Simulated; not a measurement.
# C, PBE: a self-consistent calculation at fixed positions

Program: an electronic-structure code (development build), plane waves with its own PAW datasets. The system is an isolated atom, molecule or cluster in a periodic box.

## Input

Lengths are in Å, energies in eV and positions fractional. Keys for the starting density, mixing and convergence are left out.

```yaml
crystal:
  lattice:
    - [10.560751, 0.0, 0.0]
    - [0.0, 9.019552, 0.0]
    - [0.0, 0.0, 11.399501]
  atoms:
    - { symbol: C, position: [0.839485, 0.431019, 0.179577] }
kpoints:
  mp_grid: { grid: [1, 1, 1], shift: [0.0, 0.0, 0.0] }
magnetization:
  spin_polarized: false
scf:
  occupations: { method: cold, width: 0.0325 }
  lower_state_search: "off"
hamiltonian:
  pseudopotentials: { kind: paw }
  xc: pbe
basis:
  ecutwfc: 420
```

## Result

- Free energy: -241.7406 eV per cell, -241.7406 eV per atom (its zero depends on the PAW datasets)
- Energy extrapolated to zero smearing: -241.7297 eV per cell
- Valence electrons: 4
- k-points at the start of the run: 1
- Spin: not polarised

Electrons near each atom are the smooth valence density's integral over a sphere (radii in Å: C 1.06). The spheres may overlap, only waves up to 11 Å⁻¹ are summed, and the values aren't ionic charges.

| Atom | Electrons |
|---|---|
| C 1 | 2.86 |

Long-wave Fourier components of the smooth valence density, as its integral over the cell times exp(-iG·r), in electrons:

| h k l | d, Å | Re | Im |
|---|---|---|---|
| 0 0 1 | 11.399 | 1.63 | -3.44 |
| 1 0 0 | 10.561 | 2.01 | 3.19 |
| 0 1 0 | 9.020 | -3.35 | -1.55 |
| 1 0 1 | 7.747 | 3.56 | -0.43 |
| 1 0 -1 | 7.747 | -1.92 | 3.03 |
| 0 1 1 | 7.073 | -2.70 | 2.25 |
| 0 1 -1 | 7.073 | -0.03 | -3.52 |
| 1 1 0 | 6.859 | -0.45 | -3.46 |
| 1 -1 0 | 6.859 | -2.93 | -1.90 |
| 1 1 1 | 5.877 | -3.16 | -1.03 |
| 1 1 -1 | 5.877 | 2.80 | -1.80 |
| 1 -1 1 | 5.877 | -2.83 | 1.75 |
| 1 -1 -1 | 5.877 | 0.44 | -3.30 |
| 0 0 2 | 5.700 | -2.08 | -2.54 |

This state isn't known to be the ground state.
